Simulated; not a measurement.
# Ge2Cd2BaSi, PBE: a self-consistent calculation at fixed positions

Program: an electronic-structure code (development build), plane waves with its own PAW datasets. The cell is a crystal's, with a point defect. It was generated, and needn't be a real material.

## Input

Lengths are in Å, energies in eV and positions fractional. Keys for the starting density, mixing and convergence are left out.

```yaml
crystal:
  lattice:
    - [-0.012111, 5.053459, 0.10541]
    - [5.011418, -0.012111, -0.042072]
    - [2.551096, 2.391784, -6.042969]
  atoms:
    - { symbol: Ge, position: [0.379942, 0.397915, 0.216046] }
    - { symbol: Ge, position: [0.609579, 0.600441, 0.791027] }
    - { symbol: Cd, position: [0.73863, 0.25504, 0.500544] }
    - { symbol: Cd, position: [0.252125, 0.748493, 0.521614] }
    - { symbol: Ba, position: [0.998284, 0.005969, 0.004289] }
    - { symbol: Si, position: [0.750173, 0.739672, 0.470723] }
kpoints:
  mp_grid: { grid: [4, 4, 3], shift: [0.5, 0.5, 0.5] }
magnetization:
  spin_polarized: false
scf:
  occupations: { method: fermi_dirac }
  lower_state_search: "off"
hamiltonian:
  pseudopotentials: { kind: paw }
  xc: pbe
basis:
  ecutwfc: 420
```

## Result

- Free energy: -31681.7237 eV per cell, -5280.2873 eV per atom (its zero depends on the PAW datasets)
- Energy extrapolated to zero smearing: -31681.6676 eV per cell
- Valence electrons: 82
- k-points at the start of the run: 24
- Spin: not polarised

Electrons near each atom are the smooth valence density's integral over a sphere (radii in Å: Ge 1.40, Cd 1.40, Ba 1.40, Si 1.40). The spheres may overlap, only waves up to 11 Å⁻¹ are summed, and the values aren't ionic charges.

| Atom | Electrons |
|---|---|
| Ge 1 | 12.68 |
| Ge 2 | 13.28 |
| Cd 3 | 18.90 |
| Cd 4 | 18.87 |
| Ba 5 | 7.39 |
| Si 6 | 4.17 |

Long-wave Fourier components of the smooth valence density, as its integral over the cell times exp(-iG·r), in electrons:

| h k l | d, Å | Re | Im |
|---|---|---|---|
| 0 0 1 | 6.070 | -25.4 | 1.54 |
| 1 0 0 | 4.734 | -13.0 | 1.94 |
| 0 1 1 | 4.659 | -12.9 | -2.36 |
| 0 1 0 | 4.605 | -13.7 | 2.13 |
| 1 0 1 | 4.595 | -9.12 | -2.83 |
| 1 -1 0 | 3.565 | -2.56 | -0.50 |
| 1 1 1 | 3.549 | -2.46 | 2.04 |
| 1 0 -1 | 3.225 | 12.3 | -0.73 |
| 0 1 2 | 3.174 | 15.2 | 0.00 |
| 1 -1 -1 | 3.131 | 32.9 | 3.75 |
| 0 1 -1 | 3.123 | 13.6 | -0.90 |
| 1 0 2 | 3.095 | 5.66 | 1.40 |
| 1 1 0 | 3.088 | 33.9 | 0.43 |
| 1 1 2 | 3.041 | 34.0 | -4.04 |

This state isn't known to be the ground state.
